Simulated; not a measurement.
# Cu4Pb2O4, PBE: a self-consistent calculation at fixed positions

Program: an electronic-structure code (development build), plane waves with its own PAW datasets. The cell is strained, with displaced atoms. It was generated, and needn't be a real material.

## Input

Lengths are in Å, energies in eV and positions fractional. Keys for the starting density, mixing and convergence are left out.

```yaml
crystal:
  lattice:
    - [4.094713, 4.128162, 0.00085]
    - [4.091154, -4.124631, -0.005147]
    - [4.057067, -0.001453, -4.403255]
  atoms:
    - { symbol: Cu, position: [0.015703, 0.006175, 0.977203] }
    - { symbol: Cu, position: [0.00258, 0.002773, 0.555718] }
    - { symbol: Pb, position: [0.315624, 0.586637, 0.802635] }
    - { symbol: Pb, position: [0.645389, 0.370341, 0.225503] }
    - { symbol: O, position: [0.322093, 0.975174, 0.789286] }
    - { symbol: O, position: [0.998827, 0.652445, 0.714926] }
    - { symbol: O, position: [0.650348, 0.026413, 0.209842] }
    - { symbol: O, position: [0.982529, 0.374204, 0.288343] }
    - { symbol: Cu, position: [0.47895, 0.987514, 0.021267] }
    - { symbol: Cu, position: [0.971297, 0.541669, 0.477147] }
kpoints:
  mp_grid: { grid: [4, 4, 4], shift: [0.5, 0.5, 0.0] }
magnetization:
  spin_polarized: false
scf:
  occupations: { method: fermi_dirac }
  lower_state_search: "off"
hamiltonian:
  pseudopotentials: { kind: paw }
  xc: pbe
basis:
  ecutwfc: 420
```

## Result

- Free energy: -52578.4067 eV per cell, -5257.8407 eV per atom (its zero depends on the PAW datasets)
- Energy extrapolated to zero smearing: -52578.4066 eV per cell
- Valence electrons: 128
- k-points at the start of the run: 32
- Spin: not polarised

Electrons near each atom are the smooth valence density's integral over a sphere (radii in Å: Cu 1.40, Pb 1.40, O 0.95). The spheres may overlap, only waves up to 11 Å⁻¹ are summed, and the values aren't ionic charges.

| Atom | Electrons |
|---|---|
| Cu 1 | 19.42 |
| Cu 2 | 18.91 |
| Pb 3 | 12.10 |
| Pb 4 | 12.15 |
| O 5 | 5.77 |
| O 6 | 5.78 |
| O 7 | 5.69 |
| O 8 | 5.75 |
| Cu 9 | 18.62 |
| Cu 10 | 19.03 |

Long-wave Fourier components of the smooth valence density, as the integral over the cell of the density times exp(-iG·r), in electrons:

| h k l | d, Å | Re | Im |
|---|---|---|---|
| 1 0 0 | 4.866 | 28.0 | -2.29 |
| 0 1 0 | 4.858 | 21.8 | 3.07 |
| 0 1 1 | 4.839 | 12.5 | 4.74 |
| 1 0 1 | 4.837 | -11.1 | 2.58 |
| 0 0 1 | 4.401 | 5.81 | 3.06 |
| 1 -1 0 | 4.126 | -14.6 | -10.4 |
| 1 1 1 | 4.093 | 0.77 | 6.51 |
| 1 -1 -1 | 3.012 | 1.20 | -6.83 |
| 1 1 0 | 3.009 | 5.20 | -0.89 |
| 1 -1 1 | 3.008 | -3.58 | 18.4 |
| 1 1 2 | 2.986 | -3.73 | -10.7 |
| 2 0 1 | 2.907 | -20.7 | -4.25 |
| 0 2 1 | 2.905 | 24.1 | 13.0 |
| 1 0 -1 | 2.626 | -48.4 | -15.2 |

This state isn't known to be the ground state.
